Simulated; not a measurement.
# Ru14Rb2, a composed functional: a self-consistent calculation at fixed positions

Program: an electronic-structure code (development build), plane waves with its own PAW datasets. The cell is a known structure type with other elements put in, then strained and with its atoms displaced. It was generated, and needn't be a real material.

## Input

Lengths are in Å, energies in eV and positions fractional. Keys for the starting density, mixing and convergence are left out.

```yaml
crystal:
  lattice:
    - [5.464475, 3.135655, 0.022068]
    - [5.480664, -3.163682, 0.00375]
    - [-1.830416, -3.171431, -9.075734]
  atoms:
    - { symbol: Ru, position: [0.747975, 0.163491, 0.553008] }
    - { symbol: Ru, position: [0.2696, 0.80837, 0.442784] }
    - { symbol: Ru, position: [0.587527, 0.459244, 0.127623] }
    - { symbol: Ru, position: [0.407279, 0.543587, 0.866341] }
    - { symbol: Ru, position: [0.48188, 0.214793, 0.26503] }
    - { symbol: Ru, position: [0.505999, 0.789157, 0.73562] }
    - { symbol: Ru, position: [0.512813, 0.193143, 0.734053] }
    - { symbol: Ru, position: [0.064744, 0.221944, 0.263997] }
    - { symbol: Ru, position: [0.496436, 0.789686, 0.271105] }
    - { symbol: Ru, position: [0.939354, 0.785963, 0.728858] }
    - { symbol: Rb, position: [0.11247, 0.189519, 0.917258] }
    - { symbol: Rb, position: [0.890216, 0.813438, 0.085548] }
    - { symbol: Ru, position: [0.867252, 0.824165, 0.448608] }
    - { symbol: Ru, position: [0.734381, 0.578785, 0.560049] }
    - { symbol: Ru, position: [0.140674, 0.180163, 0.564551] }
    - { symbol: Ru, position: [0.252663, 0.429638, 0.439679] }
kpoints:
  mp_grid: { grid: [4, 4, 2], shift: [0.0, 0.0, 0.0] }
magnetization:
  spin_polarized: false
scf:
  occupations: { method: fermi_dirac }
  lower_state_search: "off"
hamiltonian:
  pseudopotentials: { kind: paw }
  xc: { exchange: { slater: 0.29, b88: 0.71 }, correlation: vwn5 }
basis:
  ecutwfc: 420
```

## Result

- Free energy: -89016.4793 eV per cell, -5563.5300 eV per atom (its zero depends on the PAW datasets)
- Energy extrapolated to zero smearing: -89016.1867 eV per cell
- Valence electrons: 242
- k-points at the start of the run: 20
- Spin: not polarised

Electrons near each atom are the smooth valence density's integral over a sphere (radii in Å: Ru 1.40, Rb 1.40). The spheres may overlap, only waves up to 11 Å⁻¹ are summed, and the values aren't ionic charges.

| Atom | Electrons |
|---|---|
| Ru 1 | 15.63 |
| Ru 2 | 15.54 |
| Ru 3 | 15.32 |
| Ru 4 | 15.37 |
| Ru 5 | 15.23 |
| Ru 6 | 15.28 |
| Ru 7 | 15.26 |
| Ru 8 | 15.21 |
| Ru 9 | 15.24 |
| Ru 10 | 15.33 |
| Rb 11 | 7.52 |
| Rb 12 | 7.52 |
| Ru 13 | 15.67 |
| Ru 14 | 15.50 |
| Ru 15 | 15.51 |
| Ru 16 | 15.47 |

Long-wave Fourier components of the smooth valence density, as its integral over the cell times exp(-iG·r), in electrons:

| h k l | d, Å | Re | Im |
|---|---|---|---|
| 0 0 1 | 9.062 | -59.5 | 1.02 |
| 0 1 0 | 5.361 | -1.69 | 1.92 |
| 1 1 0 | 5.361 | 3.47 | 1.11 |
| 1 0 -1 | 5.348 | -6.52 | -0.75 |
| 1 1 -1 | 5.083 | 26.3 | -1.68 |
| 0 1 1 | 5.081 | -28.1 | 0.34 |
| 1 0 0 | 5.044 | -26.6 | -1.41 |
| 0 0 2 | 4.531 | -13.3 | -1.40 |
| 1 0 -2 | 4.265 | -1.12 | 4.82 |
| 0 1 -1 | 4.256 | -1.57 | -5.21 |
| 1 1 1 | 4.254 | 1.18 | -1.28 |
| 1 1 -2 | 3.865 | 28.8 | 0.72 |
| 0 1 2 | 3.863 | -25.9 | -0.46 |
| 1 0 1 | 3.835 | -24.4 | 0.00 |

This state isn't known to be the ground state.
